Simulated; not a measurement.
# BiCsS2, HSE06: a self-consistent calculation at fixed positions

Program: an electronic-structure code (development build), plane waves with its own PAW datasets. The cell is a known structure type with other elements put in, at an estimated volume. It was generated, and needn't be a real material.

## Input

Lengths are in Å, energies in eV and positions fractional. Keys for the starting density, mixing and convergence are left out.

```yaml
crystal:
  lattice:
    - [2.097353, 3.632716, 0.0]
    - [-2.097353, 3.632716, 0.0]
    - [0.0, -2.421811, 7.481009]
  atoms:
    - { symbol: Bi, position: [0.0, 0.0, 0.0] }
    - { symbol: Cs, position: [0.5, 0.5, 0.5] }
    - { symbol: S, position: [0.73773, 0.73773, 0.21319] }
    - { symbol: S, position: [0.26227, 0.26227, 0.78681] }
kpoints:
  mp_grid: { grid: [3, 3, 2], shift: [0, 0, 0] }
magnetization:
  spin_polarized: false
scf:
  occupations: { method: fermi_dirac, width: 0.0463 }
hamiltonian:
  pseudopotentials: { kind: paw }
  xc: hse06
basis:
  ecutwfc: 420
```

## Result

The hybrid ran on the mesh above. Its free energy and density were then corrected to a 5×5×3 mesh, by adding the change that a PBE run showed between the two meshes.

- Free energy: -19883.8998 eV per cell, -4970.9750 eV per atom (its zero depends on the PAW datasets)
- Valence electrons: 36
- k-points at the start of the run: 8
- Spin: not polarised

Electrons near each atom are the smooth valence density's integral over a sphere (radii in Å: Bi 1.40, Cs 1.40, S 1.32). The spheres may overlap, only waves up to 11 Å⁻¹ are summed, and the values aren't ionic charges.

| Atom | Electrons |
|---|---|
| Bi 1 | 12.52 |
| Cs 2 | 6.75 |
| S 3 | 5.28 |
| S 4 | 5.28 |

Long-wave Fourier components of the smooth valence density, as the integral over the cell of the density times exp(-iG·r), in electrons:

| h k l | d, Å | Re | Im |
|---|---|---|---|
| 0 0 1 | 7.481 | 8.28 | 0.00 |
| 0 0 2 | 3.740 | 7.29 | 0.00 |
| 0 1 0 | 3.586 | 4.56 | 0.00 |
| 1 0 0 | 3.586 | 4.56 | 0.00 |
| 1 1 -1 | 3.586 | 4.56 | 0.00 |
| 0 1 -1 | 3.456 | 6.23 | 0.00 |
| 1 0 -1 | 3.456 | 6.23 | 0.00 |
| 1 1 0 | 3.456 | 6.24 | 0.00 |
| 0 1 1 | 3.049 | 16.3 | 0.00 |
| 1 0 1 | 3.049 | 16.3 | 0.00 |
| 1 1 -2 | 3.049 | 16.3 | 0.00 |
| 0 1 -2 | 2.824 | 2.96 | 0.00 |
| 1 0 -2 | 2.824 | 2.96 | 0.00 |
| 1 1 1 | 2.824 | 2.96 | 0.00 |

This state isn't known to be the ground state.
